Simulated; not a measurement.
# Os2H2, a composed functional: a self-consistent calculation at fixed positions

Program: an electronic-structure code (development build), plane waves with its own PAW datasets. The cell is a known structure type with other elements put in, then strained and with its atoms displaced. It was generated, and needn't be a real material.

## Input

Lengths are in Å, energies in eV and positions fractional. Keys for the starting density, mixing and convergence are left out.

```yaml
crystal:
  lattice:
    - [1.546265, 2.52469, -0.015012]
    - [-1.503378, 2.499929, -0.01813]
    - [0.004973, -0.030517, 4.859061]
  atoms:
    - { symbol: Os, position: [0.307125, 0.331883, 0.985668] }
    - { symbol: Os, position: [0.678737, 0.640369, 0.503207] }
    - { symbol: H, position: [0.324621, 0.334722, 0.370579] }
    - { symbol: H, position: [0.666767, 0.700677, 0.885026] }
kpoints:
  mp_grid: { grid: [7, 7, 4], shift: [0.5, 0.0, 0.0] }
magnetization:
  spin_polarized: false
scf:
  occupations: { method: fermi_dirac }
  lower_state_search: "off"
hamiltonian:
  pseudopotentials: { kind: paw }
  xc: { exchange: { b88: 0.19, pbe: 0.81 }, correlation: pbe }
basis:
  ecutwfc: 420
```

## Result

- Free energy: -22812.8804 eV per cell, -5703.2201 eV per atom (its zero depends on the PAW datasets)
- Energy extrapolated to zero smearing: -22812.8384 eV per cell
- Valence electrons: 34
- k-points at the start of the run: 99
- Spin: not polarised

Electrons near each atom are the smooth valence density's integral over a sphere (radii in Å: Os 1.40, H 0.66). The spheres may overlap, only waves up to 11 Å⁻¹ are summed, and the values aren't ionic charges.

| Atom | Electrons |
|---|---|
| Os 1 | 14.92 |
| Os 2 | 14.87 |
| H 3 | 0.79 |
| H 4 | 0.83 |

Long-wave Fourier components of the smooth valence density, as its integral over the cell times exp(-iG·r), in electrons:

| h k l | d, Å | Re | Im |
|---|---|---|---|
| 0 0 1 | 4.859 | 0.00 | 1.35 |
| 1 0 0 | 2.626 | -6.58 | -0.28 |
| 0 1 0 | 2.588 | -9.02 | -0.71 |
| 1 1 0 | 2.512 | -8.41 | -0.98 |
| 0 0 2 | 2.429 | 13.9 | 1.99 |
| 1 0 -1 | 2.315 | 0.66 | -11.0 |
| 1 0 1 | 2.306 | 0.34 | -11.5 |
| 0 1 -1 | 2.292 | 1.20 | -9.59 |
| 0 1 1 | 2.276 | 0.80 | -10.0 |
| 1 1 -1 | 2.243 | -1.64 | 10.3 |
| 1 1 1 | 2.220 | -1.22 | 9.20 |
| 1 0 -2 | 1.788 | -4.04 | 0.48 |
| 1 0 2 | 1.779 | -2.33 | -0.53 |
| 0 1 -2 | 1.779 | -5.23 | 0.24 |

This state isn't known to be the ground state.
